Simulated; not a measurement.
# N4CdNd, PBE: a self-consistent calculation at fixed positions

Program: an electronic-structure code (development build), plane waves with its own PAW datasets. The cell is disordered. It was generated, and needn't be a real material.

## Input

Lengths are in Å, energies in eV and positions fractional. Keys for the starting density, mixing and convergence are left out.

```yaml
crystal:
  lattice:
    - [5.389619, -0.656515, -0.608749]
    - [0.736687, 3.856051, -0.195122]
    - [-1.112948, -0.327422, 4.347416]
  atoms:
    - { symbol: "N", position: [0.983823, 0.643891, 0.937686] }
    - { symbol: "N", position: [0.530958, 0.743955, 0.832456] }
    - { symbol: Cd, position: [0.202938, 0.116229, 0.914498] }
    - { symbol: Nd, position: [0.776443, 0.384222, 0.312129] }
    - { symbol: "N", position: [0.754709, 0.006958, 0.744219] }
    - { symbol: "N", position: [0.301578, 0.645376, 0.318382] }
kpoints:
  mp_grid: { grid: [4, 5, 4], shift: [0.0, 0.0, 0.5] }
magnetization:
  spin_polarized: false
scf:
  occupations: { method: fermi_dirac }
  lower_state_search: "off"
hamiltonian:
  pseudopotentials: { kind: paw }
  xc: pbe
basis:
  ecutwfc: 420
```

## Result

- Free energy: -17112.3483 eV per cell, -2852.0581 eV per atom (its zero depends on the PAW datasets)
- Energy extrapolated to zero smearing: -17112.0589 eV per cell
- Valence electrons: 54
- k-points at the start of the run: 40
- Spin: not polarised

Electrons near each atom are the smooth valence density's integral over a sphere (radii in Å: N 1.02, Cd 1.40, Nd 1.40). The spheres may overlap, only waves up to 11 Å⁻¹ are summed, and the values aren't ionic charges.

| Atom | Electrons |
|---|---|
| N 1 | 4.52 |
| N 2 | 4.41 |
| Cd 3 | 18.79 |
| Nd 4 | 11.41 |
| N 5 | 4.51 |
| N 6 | 4.36 |

Long-wave Fourier components of the smooth valence density, as its integral over the cell times exp(-iG·r), in electrons:

| h k l | d, Å | Re | Im |
|---|---|---|---|
| 1 0 0 | 5.131 | 5.40 | -4.73 |
| 0 0 1 | 4.179 | 14.2 | 5.25 |
| 1 0 -1 | 3.957 | -1.69 | -14.3 |
| 0 1 0 | 3.876 | 3.98 | -6.04 |
| 1 1 0 | 3.118 | -1.57 | -14.8 |
| 0 1 -1 | 3.082 | 10.1 | -17.3 |
| 1 -1 0 | 3.068 | 3.31 | -4.73 |
| 1 1 -1 | 3.013 | -10.6 | 1.48 |
| 1 0 1 | 2.810 | 9.94 | -10.4 |
| 0 1 1 | 2.650 | 8.03 | 9.13 |
| 2 0 -1 | 2.613 | -8.88 | -9.33 |
| 1 -1 -1 | 2.576 | 11.9 | -16.4 |
| 2 0 0 | 2.566 | -14.6 | -3.44 |
| 1 -1 1 | 2.381 | 7.61 | 3.67 |

This state isn't known to be the ground state.
